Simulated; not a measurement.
# Se8P2Ni6, a composed functional: a self-consistent calculation at fixed positions

Program: an electronic-structure code (development build), plane waves with its own PAW datasets. The cell is a known structure type with other elements put in, at an estimated volume. It was generated, and needn't be a real material.

## Input

Lengths are in Å, energies in eV and positions fractional. Keys for the starting density, mixing and convergence are left out.

```yaml
crystal:
  lattice:
    - [7.181784, 0.0, 0.0]
    - [0.0, 6.220663, 0.0]
    - [0.0, 0.0, 5.9582]
  atoms:
    - { symbol: Se, position: [0.5, 0.35974, 0.13075] }
    - { symbol: Se, position: [0.0, 0.64026, 0.63075] }
    - { symbol: Se, position: [0.2565, 0.13423, 0.63259] }
    - { symbol: Se, position: [0.2435, 0.86577, 0.13259] }
    - { symbol: Se, position: [0.7435, 0.13423, 0.63259] }
    - { symbol: Se, position: [0.7565, 0.86577, 0.13259] }
    - { symbol: P, position: [0.5, 0.67035, 0.9906] }
    - { symbol: P, position: [0.0, 0.32965, 0.4906] }
    - { symbol: Ni, position: [0.5, 0.35189, 0.49937] }
    - { symbol: Ni, position: [0.0, 0.64811, 0.99937] }
    - { symbol: Se, position: [0.5, 0.68123, 0.65521] }
    - { symbol: Se, position: [0.0, 0.31877, 0.15521] }
    - { symbol: Ni, position: [0.2536, 0.17207, 0.9864] }
    - { symbol: Ni, position: [0.2464, 0.82793, 0.4864] }
    - { symbol: Ni, position: [0.7464, 0.17207, 0.9864] }
    - { symbol: Ni, position: [0.7536, 0.82793, 0.4864] }
kpoints:
  mp_grid: { grid: [3, 3, 3], shift: [0.0, 0.0, 0.5] }
magnetization:
  spin_polarized: false
scf:
  occupations: { method: fermi_dirac, width: 0.1238 }
  lower_state_search: "off"
hamiltonian:
  pseudopotentials: { kind: paw }
  xc:
    exchange: { pbe: { weight: 1.0, kappa: 1.14, mu: 0.1108 } }
    correlation: pbe
basis:
  ecutwfc: 420
```

## Result

- Free energy: -79535.1441 eV per cell, -4970.9465 eV per atom (its zero depends on the PAW datasets)
- Energy extrapolated to zero smearing: -79534.9141 eV per cell
- Valence electrons: 246
- k-points at the start of the run: 8
- Spin: not polarised

Electrons near each atom are the smooth valence density's integral over a sphere (radii in Å: Se 1.40, P 1.39, Ni 1.38). The spheres may overlap, only waves up to 11 Å⁻¹ are summed, and the values aren't ionic charges.

| Atom | Electrons |
|---|---|
| Se 1 | 15.58 |
| Se 2 | 15.58 |
| Se 3 | 15.59 |
| Se 4 | 15.59 |
| Se 5 | 15.59 |
| Se 6 | 15.59 |
| P 7 | 5.36 |
| P 8 | 5.36 |
| Ni 9 | 18.00 |
| Ni 10 | 18.00 |
| Se 11 | 15.67 |
| Se 12 | 15.67 |
| Ni 13 | 18.43 |
| Ni 14 | 18.43 |
| Ni 15 | 18.43 |
| Ni 16 | 18.43 |

Long-wave Fourier components of the smooth valence density, as its integral over the cell times exp(-iG·r), in electrons:

| h k l | d, Å | Re | Im |
|---|---|---|---|
| 0 1 0 | 6.221 | 15.7 | 0.00 |
| 1 1 0 | 4.702 | 0.00 | 19.2 |
| 1 -1 0 | 4.702 | 0.00 | -19.2 |
| 1 0 1 | 4.586 | 22.2 | -4.50 |
| 1 0 -1 | 4.586 | 22.2 | 4.50 |
| 0 1 1 | 4.303 | -1.20 | -25.4 |
| 0 1 -1 | 4.303 | 1.20 | -25.4 |
| 1 1 1 | 3.691 | -10.3 | -3.80 |
| 1 1 -1 | 3.691 | -10.3 | 3.80 |
| 1 -1 1 | 3.691 | -10.3 | -3.80 |
| 1 -1 -1 | 3.691 | -10.3 | 3.80 |
| 2 0 0 | 3.591 | -24.6 | 0.00 |
| 0 2 0 | 3.110 | -64.3 | 0.00 |
| 2 1 0 | 3.110 | -97.1 | 0.00 |

This state isn't known to be the ground state.
